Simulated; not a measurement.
# Eu2Cl4, r2SCAN: a self-consistent calculation at fixed positions

Program: an electronic-structure code (development build), plane waves with its own PAW datasets. The cell is a known structure type with other elements put in, at an estimated volume. It was generated, and needn't be a real material.

## Input

Lengths are in Å, energies in eV and positions fractional. Keys for the starting density, mixing and convergence are left out.

```yaml
crystal:
  lattice:
    - [3.43427992, 3.43427992, 0.0]
    - [-3.43427992, 3.43427992, 0.0]
    - [0.0, 0.0, 6.86855983]
  atoms:
    - { symbol: Eu, position: [0.0, 0.0, 0.0], spin: 7.0 }
    - { symbol: Eu, position: [0.5, 0.5, 0.5], spin: 7.0 }
    - { symbol: Cl, position: [0.5, 0.0, 0.25] }
    - { symbol: Cl, position: [0.0, 0.5, 0.75] }
    - { symbol: Cl, position: [0.5, 0.0, 0.75] }
    - { symbol: Cl, position: [0.0, 0.5, 0.25] }
kpoints:
  mp_grid: { grid: [4, 4, 3], shift: [0.0, 0.0, 0.5] }
magnetization:
  spin_polarized: true
scf:
  occupations: { method: fermi_dirac, width: 0.0723 }
hamiltonian:
  pseudopotentials: { kind: paw }
  xc: r2scan
basis:
  ecutwfc: 500
```

## Result

- Free energy: -21910.9709 eV per cell, -3651.8285 eV per atom (its zero depends on the PAW datasets)
- Energy extrapolated to zero smearing: -21910.9709 eV per cell
- Valence electrons: 62
- k-points at the start of the run: 12
- Spin: collinear
- Total spin moment of the cell: about 14.0 μB

Electrons near each atom are the smooth valence density's integral over a sphere (radii in Å: Eu 1.40, Cl 1.28). The spheres may overlap, only waves up to 11 Å⁻¹ are summed, and the values aren't ionic charges. The spin moments are the program's own, from other spheres that don't overlap.

| Atom | Electrons | Spin moment, μB |
|---|---|---|
| Eu 1 | 14.79 | 6.90 |
| Eu 2 | 14.79 | 6.90 |
| Cl 3 | 6.29 | -0.02 |
| Cl 4 | 6.29 | -0.02 |
| Cl 5 | 6.29 | -0.02 |
| Cl 6 | 6.29 | -0.02 |

Long-wave Fourier components of the smooth valence density, as the integral over the cell of the density times exp(-iG·r), in electrons:

| h k l | d, Å | Re | Im |
|---|---|---|---|
| 0 1 1 | 3.966 | 23.8 | 0.00 |
| 0 1 -1 | 3.966 | 23.8 | 0.00 |
| 1 0 1 | 3.966 | 23.8 | 0.00 |
| 1 0 -1 | 3.966 | 23.8 | 0.00 |
| 1 1 0 | 3.434 | 4.90 | 0.00 |
| 1 -1 0 | 3.434 | 4.90 | 0.00 |
| 0 0 2 | 3.434 | 4.90 | 0.00 |
| 0 2 0 | 2.428 | 25.7 | 0.00 |
| 2 0 0 | 2.428 | 25.7 | 0.00 |
| 1 1 2 | 2.428 | 25.7 | 0.00 |
| 1 1 -2 | 2.428 | 25.7 | 0.00 |
| 1 -1 2 | 2.428 | 25.7 | 0.00 |
| 1 -1 -2 | 2.428 | 25.7 | 0.00 |
| 1 2 1 | 2.071 | 12.9 | 0.00 |

This state isn't known to be the ground state.
